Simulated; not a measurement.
# Zn7Tb7, a composed functional: a self-consistent calculation at fixed positions

Program: an electronic-structure code (development build), plane waves with its own PAW datasets. The cell is a slab in vacuum. It was generated, and needn't be a real material.

## Input

Lengths are in Å, energies in eV and positions fractional. Keys for the starting density, mixing and convergence are left out.

```yaml
crystal:
  lattice:
    - [3.588511, 0.0, 0.0]
    - [0.039799, -3.612233, 0.0]
    - [0.0, 0.0, 37.230782]
  atoms:
    - { symbol: Zn, position: [0.548004, 0.493696, 0.072532] }
    - { symbol: Zn, position: [0.541845, 0.378048, 0.177075] }
    - { symbol: Zn, position: [0.566254, 0.491225, 0.274333] }
    - { symbol: Zn, position: [0.641726, 0.426652, 0.361621] }
    - { symbol: Zn, position: [0.686338, 0.422384, 0.464186] }
    - { symbol: Zn, position: [0.753012, 0.457404, 0.558148] }
    - { symbol: Zn, position: [0.690967, 0.315381, 0.663206] }
    - { symbol: Tb, position: [0.040789, 0.968436, 0.019263] }
    - { symbol: Tb, position: [0.067031, 0.056754, 0.127248] }
    - { symbol: Tb, position: [0.022717, 0.867933, 0.22105] }
    - { symbol: Tb, position: [0.125329, 0.944614, 0.314408] }
    - { symbol: Tb, position: [0.157147, 0.993809, 0.413732] }
    - { symbol: Tb, position: [0.211564, 0.883036, 0.514217] }
    - { symbol: Tb, position: [0.305072, 0.897598, 0.60551] }
kpoints:
  mp_grid: { grid: [5, 5, 1], shift: [0.0, 0.0, 0.0] }
magnetization:
  spin_polarized: false
scf:
  occupations: { method: fermi_dirac }
  lower_state_search: "off"
hamiltonian:
  pseudopotentials: { kind: paw }
  xc: { exchange: rpw86, correlation: pbe }
basis:
  ecutwfc: 420
```

## Result

- Free energy: -93464.7809 eV per cell, -6676.0558 eV per atom (its zero depends on the PAW datasets)
- Energy extrapolated to zero smearing: -93463.1260 eV per cell
- Valence electrons: 217
- k-points at the start of the run: 13
- Spin: not polarised

Electrons near each atom are the smooth valence density's integral over a sphere (radii in Å: Zn 1.40, Tb 1.40). The spheres may overlap, only waves up to 11 Å⁻¹ are summed, and the values aren't ionic charges.

| Atom | Electrons |
|---|---|
| Zn 1 | 11.14 |
| Zn 2 | 11.32 |
| Zn 3 | 11.33 |
| Zn 4 | 11.22 |
| Zn 5 | 11.21 |
| Zn 6 | 11.33 |
| Zn 7 | 10.93 |
| Tb 8 | 16.82 |
| Tb 9 | 16.87 |
| Tb 10 | 16.90 |
| Tb 11 | 16.97 |
| Tb 12 | 16.85 |
| Tb 13 | 16.91 |
| Tb 14 | 16.86 |

Long-wave Fourier components of the smooth valence density, as its integral over the cell times exp(-iG·r), in electrons:

| h k l | d, Å | Re | Im |
|---|---|---|---|
| 0 0 1 | 37.231 | -44.6 | -73.4 |
| 0 0 2 | 18.615 | 19.7 | -38.0 |
| 0 0 3 | 12.410 | 5.37 | 5.65 |
| 0 0 4 | 9.308 | -4.09 | -16.6 |
| 0 0 5 | 7.446 | 8.82 | -10.8 |
| 0 0 6 | 6.205 | 10.8 | -2.67 |
| 0 0 7 | 5.319 | 4.54 | -8.67 |
| 0 0 8 | 4.654 | 2.18 | -14.4 |
| 0 0 9 | 4.137 | 10.4 | 2.69 |
| 0 0 10 | 3.723 | 16.0 | -21.5 |
| 0 1 0 | 3.612 | 25.4 | 2.71 |
| 0 1 1 | 3.595 | 5.31 | -14.4 |
| 0 1 -1 | 3.595 | -0.32 | 3.19 |
| 1 0 0 | 3.588 | 13.8 | -13.4 |

This state isn't known to be the ground state.
